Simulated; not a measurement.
# P3Cl3Ba, PBEsol: a self-consistent calculation at fixed positions

Program: an electronic-structure code (development build), plane waves with its own PAW datasets. The system is an isolated atom, molecule or cluster in a periodic box.

## Input

Lengths are in Å, energies in eV and positions fractional. Keys for the starting density, mixing and convergence are left out.

```yaml
crystal:
  lattice:
    - [16.491212, 0.0, 0.0]
    - [0.0, 16.320337, 0.0]
    - [0.0, 0.0, 16.591536]
  atoms:
    - { symbol: P, position: [0.525284914, 0.466420266, 0.311925931] }
    - { symbol: P, position: [0.313823529, 0.557731009, 0.463028677] }
    - { symbol: P, position: [0.4381275, 0.31710927, 0.525240649] }
    - { symbol: Cl, position: [0.559457814, 0.68289073, 0.472266562] }
    - { symbol: Ba, position: [0.492417796, 0.502743989, 0.499718595] }
    - { symbol: Cl, position: [0.686176471, 0.449248629, 0.532206411] }
    - { symbol: Cl, position: [0.470494076, 0.539561291, 0.688074069] }
kpoints:
  mp_grid: { grid: [1, 1, 1], shift: [0.0, 0.0, 0.0] }
magnetization:
  spin_polarized: false
scf:
  occupations: { method: fermi_dirac }
  lower_state_search: "off"
hamiltonian:
  pseudopotentials: { kind: paw }
  xc: pbesol
basis:
  ecutwfc: 420
```

## Result

- Free energy: -11254.0351 eV per cell, -1607.7193 eV per atom (its zero depends on the PAW datasets)
- Energy extrapolated to zero smearing: -11253.5212 eV per cell
- Valence electrons: 46
- k-points at the start of the run: 1
- Spin: not polarised

Electrons near each atom are the smooth valence density's integral over a sphere (radii in Å: P 1.39, Cl 1.28, Ba 1.40). The spheres may overlap, only waves up to 11 Å⁻¹ are summed, and the values aren't ionic charges.

| Atom | Electrons |
|---|---|
| P 1 | 3.68 |
| P 2 | 3.71 |
| P 3 | 3.70 |
| Cl 4 | 6.00 |
| Ba 5 | 7.33 |
| Cl 6 | 5.98 |
| Cl 7 | 6.00 |

Long-wave Fourier components of the smooth valence density, as its integral over the cell times exp(-iG·r), in electrons:

| h k l | d, Å | Re | Im |
|---|---|---|---|
| 0 0 1 | 16.591 | -36.8 | 1.99 |
| 1 0 0 | 16.491 | -36.3 | 1.93 |
| 0 1 0 | 16.320 | -36.6 | 2.49 |
| 1 0 1 | 11.696 | 28.2 | -4.03 |
| 1 0 -1 | 11.696 | 27.6 | -0.51 |
| 0 1 1 | 11.635 | 28.3 | -4.15 |
| 0 1 -1 | 11.635 | 28.1 | 0.23 |
| 1 1 0 | 11.600 | 28.4 | -4.12 |
| 1 -1 0 | 11.600 | 28.3 | 1.24 |
| 1 1 1 | 9.507 | -19.9 | 6.25 |
| 1 1 -1 | 9.507 | -21.0 | 1.63 |
| 1 -1 1 | 9.507 | -21.4 | 1.17 |
| 1 -1 -1 | 9.507 | -20.5 | -1.97 |
| 0 0 2 | 8.296 | 20.5 | -1.25 |

This state isn't known to be the ground state.
